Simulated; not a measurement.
# Y2N4, a composed functional: a self-consistent calculation at fixed positions

Program: an electronic-structure code (development build), plane waves with its own PAW datasets. The cell is a known structure type with other elements put in, at an estimated volume. It was generated, and needn't be a real material.

## Input

Lengths are in Å, energies in eV and positions fractional. Keys for the starting density, mixing and convergence are left out.

```yaml
crystal:
  lattice:
    - [0.0, 3.416238, 3.416238]
    - [3.416238, 0.0, 3.416238]
    - [3.416238, 3.416238, 0.0]
  atoms:
    - { symbol: "Y", position: [0.0, 0.0, 0.0] }
    - { symbol: "Y", position: [0.25, 0.25, 0.25] }
    - { symbol: "N", position: [0.625, 0.625, 0.625] }
    - { symbol: "N", position: [0.125, 0.625, 0.625] }
    - { symbol: "N", position: [0.625, 0.625, 0.125] }
    - { symbol: "N", position: [0.625, 0.125, 0.625] }
kpoints:
  mp_grid: { grid: [3, 3, 3], shift: [0, 0, 0] }
magnetization:
  spin_polarized: false
scf:
  occupations: { method: fermi_dirac }
hamiltonian:
  pseudopotentials: { kind: paw }
  xc:
    exchange: hjs_pbesol
    correlation: pbesol
    exx: { coeff: 0.222, omega: 0.244 }
basis:
  ecutwfc: 420
```

## Result

The hybrid ran on the mesh above. Its free energy and density were then corrected to a 5×5×5 mesh, by adding the change that a PBEsol run showed between the two meshes.

- Free energy: -9130.9316 eV per cell, -1521.8219 eV per atom (its zero depends on the PAW datasets)
- Valence electrons: 42
- k-points at the start of the run: 4
- Spin: not polarised

Electrons near each atom are the smooth valence density's integral over a sphere (radii in Å: Y 1.40, N 1.02). The spheres may overlap, only waves up to 11 Å⁻¹ are summed, and the values aren't ionic charges.

| Atom | Electrons |
|---|---|
| Y 1 | 8.82 |
| Y 2 | 8.82 |
| N 3 | 4.36 |
| N 4 | 4.36 |
| N 5 | 4.36 |
| N 6 | 4.36 |

Long-wave Fourier components of the smooth valence density, as its integral over the cell times exp(-iG·r), in electrons:

| h k l | d, Å | Re | Im |
|---|---|---|---|
| 0 1 0 | 3.945 | 1.10 | -1.10 |
| 1 0 0 | 3.945 | 1.10 | -1.10 |
| 0 0 1 | 3.945 | 1.10 | -1.10 |
| 1 1 1 | 3.945 | 1.10 | 1.10 |
| 1 -1 0 | 2.416 | 7.56 | 0.00 |
| 0 1 -1 | 2.416 | 7.56 | 0.00 |
| 1 0 -1 | 2.416 | 7.56 | 0.00 |
| 1 2 1 | 2.416 | 7.56 | 0.00 |
| 2 1 1 | 2.416 | 7.56 | 0.00 |
| 1 1 2 | 2.416 | 7.56 | 0.00 |
| 0 2 1 | 2.060 | 6.00 | 6.00 |
| 1 -1 1 | 2.060 | 6.00 | -6.00 |
| 1 -1 -1 | 2.060 | 6.00 | 6.00 |
| 2 0 1 | 2.060 | 6.00 | 6.00 |

This state isn't known to be the ground state.
